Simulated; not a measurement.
# MgPd3, a composed functional: a self-consistent calculation at fixed positions

Program: an electronic-structure code (development build), plane waves with its own PAW datasets. The cell is a known structure type with other elements put in, at an estimated volume. It was generated, and needn't be a real material.

## Input

Lengths are in Å, energies in eV and positions fractional. Keys for the starting density, mixing and convergence are left out.

```yaml
crystal:
  lattice:
    - [3.804343, 0.0, 0.0]
    - [0.0, 3.804343, 0.0]
    - [0.0, 0.0, 3.647463]
  atoms:
    - { symbol: Mg, position: [0.0, 0.0, 0.0] }
    - { symbol: Pd, position: [0.5, 0.5, 0.0] }
    - { symbol: Pd, position: [0.0, 0.5, 0.5] }
    - { symbol: Pd, position: [0.5, 0.0, 0.5] }
kpoints:
  mp_grid: { grid: [3, 3, 3], shift: [0, 0, 0] }
magnetization:
  spin_polarized: false
scf:
  occupations: { method: fermi_dirac, width: 0.0933 }
hamiltonian:
  pseudopotentials: { kind: paw }
  xc:
    exchange: pbe
    correlation: pbe
    exx: { coeff: 0.271, omega: 0.313 }
basis:
  ecutwfc: 420
```

## Result

The hybrid ran on the mesh above. Its free energy and density were then corrected to a 5×5×5 mesh, by adding the change that a PBE run showed between the two meshes.

- Free energy: -22852.2886 eV per cell, -5713.0722 eV per atom (its zero depends on the PAW datasets)
- Valence electrons: 64
- k-points at the start of the run: 6
- Spin: not polarised

Electrons near each atom are the smooth valence density's integral over a sphere (radii in Å: Mg 1.40, Pd 1.40). The spheres may overlap, only waves up to 11 Å⁻¹ are summed, and the values aren't ionic charges.

| Atom | Electrons |
|---|---|
| Mg 1 | 9.54 |
| Pd 2 | 17.69 |
| Pd 3 | 17.69 |
| Pd 4 | 17.69 |

Long-wave Fourier components of the smooth valence density, as the integral over the cell of the density times exp(-iG·r), in electrons:

| h k l | d, Å | Re | Im |
|---|---|---|---|
| 0 1 0 | 3.804 | -5.78 | 0.00 |
| 1 0 0 | 3.804 | -5.78 | 0.00 |
| 0 0 1 | 3.647 | -5.63 | 0.00 |
| 1 1 0 | 2.690 | -3.89 | 0.00 |
| 1 -1 0 | 2.690 | -3.89 | 0.00 |
| 0 1 1 | 2.633 | -3.74 | 0.00 |
| 0 1 -1 | 2.633 | -3.74 | 0.00 |
| 1 0 1 | 2.633 | -3.74 | 0.00 |
| 1 0 -1 | 2.633 | -3.74 | 0.00 |
| 1 1 1 | 2.165 | 30.9 | 0.00 |
| 1 1 -1 | 2.165 | 30.9 | 0.00 |
| 1 -1 1 | 2.165 | 30.9 | 0.00 |
| 1 -1 -1 | 2.165 | 30.9 | 0.00 |
| 0 2 0 | 1.902 | 26.1 | 0.00 |

This state isn't known to be the ground state.
